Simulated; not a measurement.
# Sm2C3N6H6, PBE: a self-consistent calculation at fixed positions

Program: an electronic-structure code (development build), plane waves with its own PAW datasets. The cell is a crystal's, with a point defect. It was generated, and needn't be a real material.

## Input

Lengths are in Å, energies in eV and positions fractional. Keys for the starting density, mixing and convergence are left out.

```yaml
crystal:
  lattice:
    - [2.784483, 4.854236, 0.051047]
    - [-2.682493, 4.795346, 0.100264]
    - [-0.062419, 0.110792, 7.138151]
  atoms:
    - { symbol: Sm, position: [0.000171, 0.014775, 0.998888] }
    - { symbol: Sm, position: [0.992649, 0.009462, 0.493084] }
    - { symbol: C, position: [0.334514, 0.339056, 0.264134] }
    - { symbol: C, position: [0.684592, 0.66729, 0.75034] }
    - { symbol: "N", position: [0.313202, 0.08017, 0.24225] }
    - { symbol: "N", position: [0.923818, 0.401498, 0.754592] }
    - { symbol: "N", position: [0.596587, 0.311349, 0.247982] }
    - { symbol: "N", position: [0.680574, 0.926548, 0.745459] }
    - { symbol: "N", position: [0.068683, 0.603762, 0.255566] }
    - { symbol: "N", position: [0.426017, 0.669982, 0.749049] }
    - { symbol: H, position: [0.532405, 0.896889, 0.239674] }
    - { symbol: H, position: [0.07013, 0.450426, 0.756408] }
    - { symbol: H, position: [0.551753, 0.531694, 0.244256] }
    - { symbol: H, position: [0.455265, 0.072232, 0.748154] }
    - { symbol: H, position: [0.904471, 0.56972, 0.253662] }
    - { symbol: H, position: [0.435467, 0.467391, 0.74767] }
    - { symbol: C, position: [0.634146, 0.671201, 0.048863] }
kpoints:
  mp_grid: { grid: [4, 4, 3], shift: [0.0, 0.5, 0.0] }
magnetization:
  spin_polarized: false
scf:
  occupations: { method: fermi_dirac }
  lower_state_search: "off"
hamiltonian:
  pseudopotentials: { kind: paw }
  xc: pbe
basis:
  ecutwfc: 420
```

## Result

- Free energy: -19630.8044 eV per cell, -1154.7532 eV per atom (its zero depends on the PAW datasets)
- Energy extrapolated to zero smearing: -19630.0058 eV per cell
- Valence electrons: 80
- k-points at the start of the run: 24
- Spin: not polarised

Electrons near each atom are the smooth valence density's integral over a sphere (radii in Å: Sm 1.40, C 1.06, N 1.02, H 0.66). The spheres may overlap, only waves up to 11 Å⁻¹ are summed, and the values aren't ionic charges.

| Atom | Electrons |
|---|---|
| Sm 1 | 13.60 |
| Sm 2 | 13.60 |
| C 3 | 4.58 |
| C 4 | 4.82 |
| N 5 | 5.07 |
| N 6 | 5.38 |
| N 7 | 5.22 |
| N 8 | 5.20 |
| N 9 | 5.21 |
| N 10 | 5.15 |
| H 11 | 0.82 |
| H 12 | 1.04 |
| H 13 | 0.85 |
| H 14 | 0.85 |
| H 15 | 0.95 |
| H 16 | 0.85 |
| C 17 | 3.25 |

Long-wave Fourier components of the smooth valence density, as its integral over the cell times exp(-iG·r), in electrons:

| h k l | d, Å | Re | Im |
|---|---|---|---|
| 0 0 1 | 7.135 | 3.46 | -1.72 |
| 1 1 0 | 4.822 | 14.5 | -4.48 |
| 1 0 0 | 4.800 | 14.5 | 3.79 |
| 0 1 0 | 4.711 | 14.7 | 1.10 |
| 1 1 1 | 4.055 | 8.31 | -4.80 |
| 0 1 1 | 3.989 | -9.86 | 1.77 |
| 1 0 -1 | 3.983 | 7.74 | 1.64 |
| 1 0 1 | 3.982 | -11.4 | 1.75 |
| 1 1 -1 | 3.938 | -10.1 | -3.71 |
| 0 1 -1 | 3.876 | 7.38 | 2.22 |
| 0 0 2 | 3.567 | -9.56 | -0.56 |
| 1 1 2 | 2.912 | 20.5 | -1.39 |
| 0 1 2 | 2.888 | 22.7 | 0.76 |
| 1 0 -2 | 2.864 | 19.4 | -1.34 |

This state isn't known to be the ground state.
